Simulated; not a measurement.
# Ni2Te2, a composed functional: a self-consistent calculation at fixed positions

Program: an electronic-structure code (development build), plane waves with its own PAW datasets. The cell is a known structure type with other elements put in, at an estimated volume. It was generated, and needn't be a real material.

## Input

Lengths are in Å, energies in eV and positions fractional. Keys for the starting density, mixing and convergence are left out.

```yaml
crystal:
  lattice:
    - [1.923116, 3.33093, 0.0]
    - [-1.923116, 3.33093, 0.0]
    - [0.0, 0.0, 5.305148]
  atoms:
    - { symbol: Ni, position: [0.0, 0.0, 0.0] }
    - { symbol: Ni, position: [0.0, 0.0, 0.5] }
    - { symbol: Te, position: [0.33333, 0.33334, 0.25] }
    - { symbol: Te, position: [0.66666, 0.66667, 0.75] }
kpoints:
  mp_grid: { grid: [5, 5, 4], shift: [0.0, 0.0, 0.0] }
magnetization:
  spin_polarized: false
scf:
  occupations: { method: fermi_dirac }
  lower_state_search: "off"
hamiltonian:
  pseudopotentials: { kind: paw }
  xc: { exchange: r2scan, correlation: pbe }
basis:
  ecutwfc: 500
```

## Result

- Free energy: -25678.7279 eV per cell, -6419.6820 eV per atom (its zero depends on the PAW datasets)
- Energy extrapolated to zero smearing: -25678.6981 eV per cell
- Valence electrons: 68
- k-points at the start of the run: 15
- Spin: not polarised

Electrons near each atom are the smooth valence density's integral over a sphere (radii in Å: Ni 1.38, Te 1.40). The spheres may overlap, only waves up to 11 Å⁻¹ are summed, and the values aren't ionic charges.

| Atom | Electrons |
|---|---|
| Ni 1 | 17.95 |
| Ni 2 | 17.95 |
| Te 3 | 14.35 |
| Te 4 | 14.35 |

Long-wave Fourier components of the smooth valence density, as its integral over the cell times exp(-iG·r), in electrons:

| h k l | d, Å | Re | Im |
|---|---|---|---|
| 1 0 0 | 3.331 | 18.4 | 0.00 |
| 0 1 0 | 3.331 | 18.4 | 0.00 |
| 1 1 0 | 3.331 | 18.4 | 0.00 |
| 1 0 1 | 2.821 | -15.4 | 0.00 |
| 1 0 -1 | 2.821 | 15.4 | 0.00 |
| 0 1 1 | 2.821 | -15.4 | 0.00 |
| 0 1 -1 | 2.821 | 15.4 | 0.00 |
| 1 1 1 | 2.821 | 15.4 | 0.00 |
| 1 1 -1 | 2.821 | -15.4 | 0.00 |
| 0 0 2 | 2.653 | 8.98 | 0.00 |
| 0 1 2 | 2.075 | 27.9 | 0.00 |
| 0 1 -2 | 2.075 | 27.9 | 0.00 |
| 1 0 2 | 2.075 | 27.9 | 0.00 |
| 1 0 -2 | 2.075 | 27.9 | 0.00 |

This state isn't known to be the ground state.
